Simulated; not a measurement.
# Au2Ho, r2SCAN +U: a self-consistent calculation at fixed positions

Program: an electronic-structure code (development build), plane waves with its own PAW datasets. The cell is strained, with displaced atoms. It was generated, and needn't be a real material.

## Input

Lengths are in Å, energies in eV and positions fractional. Keys for the starting density, mixing and convergence are left out.

```yaml
crystal:
  lattice:
    - [-0.037194, 3.685776, 0.023149]
    - [3.937408, -0.037194, 0.074756]
    - [1.859228, 1.79615, -4.265191]
  atoms:
    - { symbol: Au, position: [0.20999, 0.29413, 0.414717] }
    - { symbol: Au, position: [0.554788, 0.70375, 0.726848] }
    - { symbol: Ho, position: [0.88895, 0.022173, 0.091948] }
kpoints:
  mp_grid: { grid: [5, 5, 4], shift: [0.5, 0.5, 0.0] }
magnetization:
  spin_polarized: false
scf:
  occupations: { method: cold, width: 0.047 }
hamiltonian:
  pseudopotentials: { kind: paw }
  xc: r2scan
  hubbard:
    projectors: all-electron-ortho-atomic
    sites: [{ species: Ho, l: f, u_eff: 5.3 }]
basis:
  ecutwfc: 500
```

## Result

- Free energy: -37655.7096 eV per cell, -12551.9032 eV per atom (its zero depends on the PAW datasets)
- Energy extrapolated to zero smearing: -37655.7086 eV per cell
- Valence electrons: 59
- k-points at the start of the run: 51
- Spin: not polarised

Electrons near each atom are the smooth valence density's integral over a sphere (radii in Å: Au 1.40, Ho 1.40). The spheres may overlap, only waves up to 11 Å⁻¹ are summed, and the values aren't ionic charges.

| Atom | Electrons |
|---|---|
| Au 1 | 17.96 |
| Au 2 | 17.94 |
| Ho 3 | 18.90 |

Eigenvalues of the Hubbard occupation matrices (for one spin):

- Ho 3 4f: 0.01 0.12 1.00 1.00 1.00 1.00 1.00

Long-wave Fourier components of the smooth valence density, as its integral over the cell times exp(-iG·r), in electrons:

| h k l | d, Å | Re | Im |
|---|---|---|---|
| 0 0 1 | 4.311 | -1.25 | -1.83 |
| 0 1 0 | 3.635 | 7.36 | -2.16 |
| 0 1 1 | 3.526 | -4.33 | -2.53 |
| 1 0 0 | 3.405 | 2.15 | 1.15 |
| 1 0 1 | 3.372 | 2.67 | -1.84 |
| 1 -1 0 | 2.717 | 23.9 | 23.2 |
| 1 1 1 | 2.663 | 31.8 | 5.82 |
| 0 1 -1 | 2.367 | 25.6 | 12.2 |
| 1 -1 1 | 2.317 | -1.43 | -0.76 |
| 1 1 0 | 2.304 | 0.04 | -2.72 |
| 1 0 -1 | 2.281 | 9.61 | 26.1 |
| 1 -1 -1 | 2.280 | -0.81 | 4.67 |
| 0 1 2 | 2.278 | 13.8 | -23.4 |
| 1 0 2 | 2.252 | 26.1 | -7.17 |

This state isn't known to be the ground state.
